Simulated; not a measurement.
# Ba2YO6Re, r2SCAN +U: a self-consistent calculation at fixed positions

Program: an electronic-structure code (development build), plane waves with its own PAW datasets. The cell is a slab in vacuum. It was generated, and needn't be a real material.

## Input

Lengths are in Å, energies in eV and positions fractional. Keys for the starting density, mixing and convergence are left out.

```yaml
crystal:
  lattice:
    - [5.941127, 0.0, 0.0]
    - [3.135264, 4.943032, 0.0]
    - [0.0, 0.0, 14.638908]
  atoms:
    - { symbol: Ba, position: [0.562454, 0.531529, 0.292252] }
    - { symbol: Ba, position: [0.888326, 0.86592, 0.118708] }
    - { symbol: "Y", position: [0.529329, 0.54145, 0.038722] }
    - { symbol: O, position: [0.401713, 0.366864, 0.134937] }
    - { symbol: O, position: [0.069185, 0.543779, 0.289627] }
    - { symbol: O, position: [0.060505, 0.032806, 0.291787] }
    - { symbol: O, position: [0.402171, 0.857736, 0.128065] }
    - { symbol: O, position: [0.606336, 0.977547, 0.283486] }
    - { symbol: O, position: [0.895492, 0.37115, 0.123434] }
    - { symbol: Re, position: [0.247528, 0.181515, 0.200704] }
kpoints:
  mp_grid: { grid: [4, 4, 1], shift: [0.0, 0.0, 0.0] }
magnetization:
  spin_polarized: true
scf:
  occupations: { method: fermi_dirac }
hamiltonian:
  pseudopotentials: { kind: paw }
  xc: r2scan
  hubbard:
    projectors: all-electron-ortho-atomic
    sites: [{ species: Re, l: d, u_eff: 1.61 }]
basis:
  ecutwfc: 500
```

## Result

- Free energy: -30082.3980 eV per cell, -3008.2398 eV per atom (its zero depends on the PAW datasets)
- Energy extrapolated to zero smearing: -30082.3388 eV per cell
- Valence electrons: 82
- k-points at the start of the run: 10
- Spin: collinear
- Total spin moment of the cell: about 2.0 μB

Electrons near each atom are the smooth valence density's integral over a sphere (radii in Å: Ba 1.40, Y 1.40, O 0.95, Re 1.40). The spheres may overlap, only waves up to 11 Å⁻¹ are summed, and the values aren't ionic charges. The spin moments are the program's own, from other spheres that don't overlap.

| Atom | Electrons | Spin moment, μB |
|---|---|---|
| Ba 1 | 7.32 | 0.00 |
| Ba 2 | 7.36 | 0.03 |
| Y 3 | 9.12 | 0.05 |
| O 4 | 5.76 | 0.02 |
| O 5 | 5.43 | -0.49 |
| O 6 | 5.48 | -0.26 |
| O 7 | 5.80 | 0.03 |
| O 8 | 5.50 | -0.12 |
| O 9 | 5.67 | 0.03 |
| Re 10 | 13.61 | 1.01 |

Eigenvalues of the Hubbard occupation matrices (spin up; spin down):

- Re 10 5d: 0.44 0.44 0.78 0.80 0.91; 0.22 0.25 0.26 0.38 0.39

Long-wave Fourier components of the smooth valence density, as its integral over the cell times exp(-iG·r), in electrons:

| h k l | d, Å | Re | Im |
|---|---|---|---|
| 0 0 1 | 14.639 | 27.0 | -62.3 |
| 0 0 2 | 7.319 | -25.4 | -25.2 |
| 1 1 0 | 5.167 | -2.48 | -7.76 |
| 1 0 0 | 5.017 | -7.23 | -7.55 |
| 0 1 0 | 4.943 | -3.08 | -5.15 |
| 0 0 3 | 4.880 | -4.29 | 2.55 |
| 1 1 1 | 4.872 | -1.97 | 3.30 |
| 1 1 -1 | 4.872 | 8.17 | -11.5 |
| 1 0 1 | 4.746 | -15.5 | 0.61 |
| 1 0 -1 | 4.746 | 1.57 | -3.27 |
| 0 1 1 | 4.683 | -11.9 | -3.21 |
| 0 1 -1 | 4.683 | 1.34 | 1.09 |
| 1 1 2 | 4.221 | 9.35 | 3.85 |
| 1 1 -2 | 4.221 | 16.9 | -2.66 |

This state isn't known to be the ground state.
